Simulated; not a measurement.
# Au6Sn2, r2SCANh: a self-consistent calculation at fixed positions

Program: an electronic-structure code (development build), plane waves with its own PAW datasets. The cell is a known structure type with other elements put in, then strained and with its atoms displaced. It was generated, and needn't be a real material.

## Input

Lengths are in Å, energies in eV and positions fractional. Keys for the starting density, mixing and convergence are left out.

```yaml
crystal:
  lattice:
    - [5.866608, 0.305903, 0.11657]
    - [0.24502, 4.679407, 0.044604]
    - [0.101262, 0.048374, 5.424294]
  atoms:
    - { symbol: Au, position: [0.003983, 0.324591, 0.712908] }
    - { symbol: Au, position: [0.50348, 0.163482, 0.703561] }
    - { symbol: Au, position: [0.502658, 0.760311, 0.304168] }
    - { symbol: Au, position: [0.027171, 0.711247, 0.345878] }
    - { symbol: Au, position: [0.252334, 0.760831, 0.822695] }
    - { symbol: Au, position: [0.773718, 0.226091, 0.152073] }
    - { symbol: Sn, position: [0.227863, 0.263273, 0.164138] }
    - { symbol: Sn, position: [0.77621, 0.764855, 0.799654] }
kpoints:
  mp_grid: { grid: [2, 3, 2], shift: [0, 0, 0] }
magnetization:
  spin_polarized: false
scf:
  occupations: { method: cold, width: 0.045 }
hamiltonian:
  pseudopotentials: { kind: paw }
  xc: r2scanh
basis:
  ecutwfc: 500
```

## Result

The hybrid ran on the mesh above. Its free energy and density were then corrected to a 3×4×4 mesh, by adding the change that an r2SCAN run showed between the two meshes.

- Free energy: -91048.8261 eV per cell, -11381.1033 eV per atom (its zero depends on the PAW datasets)
- Valence electrons: 142
- k-points at the start of the run: 8
- Spin: not polarised

Electrons near each atom are the smooth valence density's integral over a sphere (radii in Å: Au 1.40, Sn 1.40). The spheres may overlap, only waves up to 11 Å⁻¹ are summed, and the values aren't ionic charges.

| Atom | Electrons |
|---|---|
| Au 1 | 18.14 |
| Au 2 | 18.06 |
| Au 3 | 17.86 |
| Au 4 | 18.03 |
| Au 5 | 18.01 |
| Au 6 | 17.92 |
| Sn 7 | 12.37 |
| Sn 8 | 12.57 |

Long-wave Fourier components of the smooth valence density, as its integral over the cell times exp(-iG·r), in electrons:

| h k l | d, Å | Re | Im |
|---|---|---|---|
| 1 0 0 | 5.840 | 5.50 | -2.81 |
| 0 0 1 | 5.421 | 2.92 | 4.98 |
| 0 1 0 | 4.660 | 1.75 | 3.54 |
| 1 0 1 | 4.048 | 4.83 | 1.64 |
| 1 0 -1 | 3.901 | -4.86 | 0.57 |
| 1 1 0 | 3.842 | -6.95 | 0.60 |
| 0 1 1 | 3.561 | 8.71 | -6.19 |
| 0 1 -1 | 3.507 | -3.94 | -12.6 |
| 1 -1 0 | 3.471 | -26.5 | 6.43 |
| 1 1 1 | 3.191 | 6.91 | -13.0 |
| 1 1 -1 | 3.081 | 12.0 | 5.85 |
| 1 -1 1 | 2.937 | 7.52 | -1.94 |
| 2 0 0 | 2.920 | 7.57 | -1.19 |
| 1 -1 -1 | 2.909 | -5.96 | 11.7 |

This state isn't known to be the ground state.
